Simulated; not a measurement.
# NiCo2B2, PBE with spin-orbit coupling: a self-consistent calculation at fixed positions

Program: an electronic-structure code (development build), plane waves with its own PAW datasets. The cell is a known structure type with other elements put in, at an estimated volume. It was generated, and needn't be a real material.

## Input

Lengths are in Å, energies in eV and positions fractional. Keys for the starting density, mixing and convergence are left out.

```yaml
crystal:
  lattice:
    - [0.0, 0.0, 2.994846]
    - [3.329177, -2.142539, 1.497423]
    - [3.329177, 2.142539, -1.497423]
  atoms:
    - { symbol: Ni, position: [0.0, 0.0, 0.0], spin: 2, spin_axis: [0.65824, 0.13921, 0.73982] }
    - { symbol: Co, position: [0.5, 0.7, 0.7], spin: 3, spin_axis: [0.65824, 0.13921, 0.73982] }
    - { symbol: Co, position: [0.5, 0.3, 0.3], spin: 3, spin_axis: [0.65824, 0.13921, 0.73982] }
    - { symbol: B, position: [0.8, 0.7, 0.3] }
    - { symbol: B, position: [0.2, 0.3, 0.7] }
kpoints:
  mp_grid: { grid: [7, 5, 5], shift: [0.0, 0.5, 0.5] }
magnetization:
  noncollinear: true
  spin_orbit: true
scf:
  occupations: { method: gaussian, width: 0.2823 }
hamiltonian:
  pseudopotentials: { kind: paw_fr }
  xc: pbe
basis:
  ecutwfc: 420
```

## Result

- Free energy: -16405.6457 eV per cell, -3281.1291 eV per atom (its zero depends on the PAW datasets)
- Energy extrapolated to zero smearing: -16405.5504 eV per cell
- Valence electrons: 58
- k-points at the start of the run: 88
- Spin: spinor wavefunctions
- Total spin moment of the cell: about (0.1, 0.0, 0.2) μB

Electrons near each atom are the smooth valence density's integral over a sphere (radii in Å: Ni 1.38, Co 1.39, B 1.15). The spheres may overlap, only waves up to 11 Å⁻¹ are summed, and the values aren't ionic charges. The spin moments are the program's own, under a smooth weight round each atom that overlaps its neighbours', so an atom can show some of a neighbour's spin and they needn't add up to the total.

| Atom | Electrons | Spin moment (x, y, z), μB |
|---|---|---|
| Ni 1 | 18.84 | 0.02, 0.00, 0.02 |
| Co 2 | 17.25 | 0.07, 0.01, 0.08 |
| Co 3 | 17.25 | 0.07, 0.01, 0.08 |
| B 4 | 3.31 | 0.00, 0.00, 0.00 |
| B 5 | 3.31 | 0.00, 0.00, 0.00 |

Long-wave Fourier components of the smooth valence density, as its integral over the cell times exp(-iG·r), in electrons:

| h k l | d, Å | Re | Im |
|---|---|---|---|
| 0 0 1 | 3.603 | 5.15 | 0.00 |
| 0 1 0 | 3.603 | 5.15 | 0.00 |
| 0 1 1 | 3.329 | -4.00 | 0.00 |
| 1 0 -1 | 2.731 | 18.0 | 0.00 |
| 1 1 0 | 2.731 | 18.0 | 0.00 |
| 1 0 0 | 2.455 | -9.60 | 0.00 |
| 1 1 -1 | 2.455 | -9.60 | 0.00 |
| 0 1 -1 | 2.143 | 30.3 | 0.00 |
| 1 1 1 | 1.976 | 25.9 | 0.00 |
| 1 2 0 | 1.976 | 25.9 | 0.00 |
| 1 -1 -1 | 1.976 | 25.9 | 0.00 |
| 1 0 -2 | 1.976 | 25.9 | 0.00 |
| 0 1 2 | 1.971 | 25.3 | 0.00 |
| 0 2 1 | 1.971 | 25.3 | 0.00 |

This state isn't known to be the ground state.
